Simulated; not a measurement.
# Au4Sb4S4, r2SCAN: a self-consistent calculation at fixed positions

Program: an electronic-structure code (development build), plane waves with its own PAW datasets. The cell is a known structure type with other elements put in, then strained and with its atoms displaced. It was generated, and needn't be a real material.

## Input

Lengths are in Å, energies in eV and positions fractional. Keys for the starting density, mixing and convergence are left out.

```yaml
crystal:
  lattice:
    - [6.33051, -0.039654, -0.03735]
    - [-0.039654, 6.353209, -0.003982]
    - [-0.03735, -0.003982, 6.290154]
  atoms:
    - { symbol: Au, position: [0.25585, 0.772091, 0.251119] }
    - { symbol: Au, position: [0.254027, 0.239763, 0.791495] }
    - { symbol: Au, position: [0.759231, 0.799699, 0.759872] }
    - { symbol: Au, position: [0.774132, 0.24554, 0.238622] }
    - { symbol: Sb, position: [0.096615, 0.117943, 0.146463] }
    - { symbol: Sb, position: [0.405525, 0.895448, 0.611276] }
    - { symbol: Sb, position: [0.656726, 0.379819, 0.865583] }
    - { symbol: Sb, position: [0.877034, 0.617493, 0.37736] }
    - { symbol: S, position: [0.633825, 0.843374, 0.140403] }
    - { symbol: S, position: [0.805129, 0.170858, 0.595801] }
    - { symbol: S, position: [0.137502, 0.660118, 0.82484] }
    - { symbol: S, position: [0.352326, 0.372565, 0.402179] }
kpoints:
  mp_grid: { grid: [3, 3, 3], shift: [0.5, 0.0, 0.0] }
magnetization:
  spin_polarized: false
scf:
  occupations: { method: gaussian, width: 0.014 }
  lower_state_search: "off"
hamiltonian:
  pseudopotentials: { kind: paw }
  xc: r2scan
basis:
  ecutwfc: 500
```

## Result

- Free energy: -82271.2556 eV per cell, -6855.9380 eV per atom (its zero depends on the PAW datasets)
- Energy extrapolated to zero smearing: -82271.2546 eV per cell
- Valence electrons: 160
- k-points at the start of the run: 14
- Spin: not polarised

Electrons near each atom are the smooth valence density's integral over a sphere (radii in Å: Au 1.40, Sb 1.40, S 1.32). The spheres may overlap, only waves up to 11 Å⁻¹ are summed, and the values aren't ionic charges.

| Atom | Electrons |
|---|---|
| Au 1 | 18.05 |
| Au 2 | 17.95 |
| Au 3 | 18.04 |
| Au 4 | 18.35 |
| Sb 5 | 13.41 |
| Sb 6 | 13.19 |
| Sb 7 | 13.18 |
| Sb 8 | 13.09 |
| S 9 | 5.34 |
| S 10 | 5.55 |
| S 11 | 5.25 |
| S 12 | 5.18 |

Long-wave Fourier components of the smooth valence density, as its integral over the cell times exp(-iG·r), in electrons:

| h k l | d, Å | Re | Im |
|---|---|---|---|
| 0 1 0 | 6.353 | 8.84 | -1.53 |
| 1 0 0 | 6.330 | 3.08 | 5.48 |
| 0 0 1 | 6.290 | 0.99 | -1.27 |
| 1 -1 0 | 4.512 | -4.53 | -9.86 |
| 1 0 -1 | 4.488 | 5.52 | 18.2 |
| 0 1 -1 | 4.473 | -0.11 | -16.6 |
| 0 1 1 | 4.467 | 1.05 | -14.8 |
| 1 1 0 | 4.456 | -0.17 | -16.4 |
| 1 0 1 | 4.435 | 1.05 | -18.6 |
| 1 -1 -1 | 3.679 | 13.1 | -30.3 |
| 1 -1 1 | 3.654 | 16.4 | 31.0 |
| 1 1 -1 | 3.652 | 20.5 | 34.2 |
| 1 1 1 | 3.620 | 0.06 | -37.7 |
| 0 2 0 | 3.176 | -45.6 | 8.53 |

This state isn't known to be the ground state.
